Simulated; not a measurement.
# H4Br4O6Mo2, r2SCAN: a self-consistent calculation at fixed positions

Program: an electronic-structure code (development build), plane waves with its own PAW datasets. The cell is a known structure type with other elements put in, then strained and with its atoms displaced. It was generated, and needn't be a real material.

## Input

Lengths are in Å, energies in eV and positions fractional. Keys for the starting density, mixing and convergence are left out.

```yaml
crystal:
  lattice:
    - [9.13248, 0.139983, -0.00462]
    - [0.058996, 3.893406, -0.060273]
    - [-0.00346, -0.107113, 6.855064]
  atoms:
    - { symbol: H, position: [0.119587, 0.216636, 0.052273] }
    - { symbol: H, position: [0.381961, 0.778958, 0.540226] }
    - { symbol: H, position: [0.877755, 0.210554, 0.030098] }
    - { symbol: H, position: [0.618169, 0.78466, 0.539322] }
    - { symbol: Br, position: [0.24407, 0.247562, 0.18993] }
    - { symbol: Br, position: [0.252091, 0.762139, 0.701416] }
    - { symbol: Br, position: [0.751617, 0.220885, 0.195769] }
    - { symbol: Br, position: [0.753413, 0.762577, 0.687763] }
    - { symbol: O, position: [0.993419, 0.767379, 0.221513] }
    - { symbol: O, position: [0.499162, 0.245332, 0.716333] }
    - { symbol: O, position: [0.003016, 0.25914, 0.486895] }
    - { symbol: O, position: [0.50866, 0.735445, 0.987456] }
    - { symbol: O, position: [0.006175, 0.247923, 0.922062] }
    - { symbol: O, position: [0.504712, 0.755335, 0.424396] }
    - { symbol: Mo, position: [0.000384, 0.323104, 0.250815] }
    - { symbol: Mo, position: [0.506204, 0.669366, 0.745376] }
kpoints:
  mp_grid: { grid: [2, 5, 3], shift: [0.5, 0.5, 0.0] }
magnetization:
  spin_polarized: false
scf:
  occupations: { method: fermi_dirac }
  lower_state_search: "off"
hamiltonian:
  pseudopotentials: { kind: paw }
  xc: r2scan
basis:
  ecutwfc: 500
```

## Result

- Free energy: -24575.2709 eV per cell, -1535.9544 eV per atom (its zero depends on the PAW datasets)
- Energy extrapolated to zero smearing: -24575.2704 eV per cell
- Valence electrons: 96
- k-points at the start of the run: 15
- Spin: not polarised

Electrons near each atom are the smooth valence density's integral over a sphere (radii in Å: H 0.66, Br 1.40, O 0.95, Mo 1.40). The spheres may overlap, only waves up to 11 Å⁻¹ are summed, and the values aren't ionic charges.

| Atom | Electrons |
|---|---|
| H 1 | 0.81 |
| H 2 | 0.70 |
| H 3 | 0.68 |
| H 4 | 0.76 |
| Br 5 | 6.44 |
| Br 6 | 6.28 |
| Br 7 | 6.30 |
| Br 8 | 6.32 |
| O 9 | 5.80 |
| O 10 | 5.88 |
| O 11 | 5.78 |
| O 12 | 5.75 |
| O 13 | 5.57 |
| O 14 | 5.60 |
| Mo 15 | 14.37 |
| Mo 16 | 14.50 |

Long-wave Fourier components of the smooth valence density, as its integral over the cell times exp(-iG·r), in electrons:

| h k l | d, Å | Re | Im |
|---|---|---|---|
| 1 0 0 | 9.129 | 0.37 | 0.86 |
| 0 0 1 | 6.853 | -0.49 | 0.04 |
| 1 0 -1 | 5.481 | 3.60 | 29.1 |
| 1 0 1 | 5.480 | 3.86 | -30.0 |
| 2 0 0 | 4.565 | 33.9 | -1.82 |
| 0 1 0 | 3.891 | -6.53 | -0.16 |
| 2 0 -1 | 3.800 | -1.15 | -0.44 |
| 2 0 1 | 3.798 | -0.09 | -0.57 |
| 1 1 0 | 3.619 | -0.45 | -27.1 |
| 1 -1 0 | 3.541 | 2.16 | 27.7 |
| 0 1 -1 | 3.429 | 15.6 | -3.55 |
| 0 0 2 | 3.426 | -19.3 | -4.77 |
| 0 1 1 | 3.339 | -14.9 | -5.22 |
| 1 1 -1 | 3.239 | 0.77 | -6.82 |

This state isn't known to be the ground state.
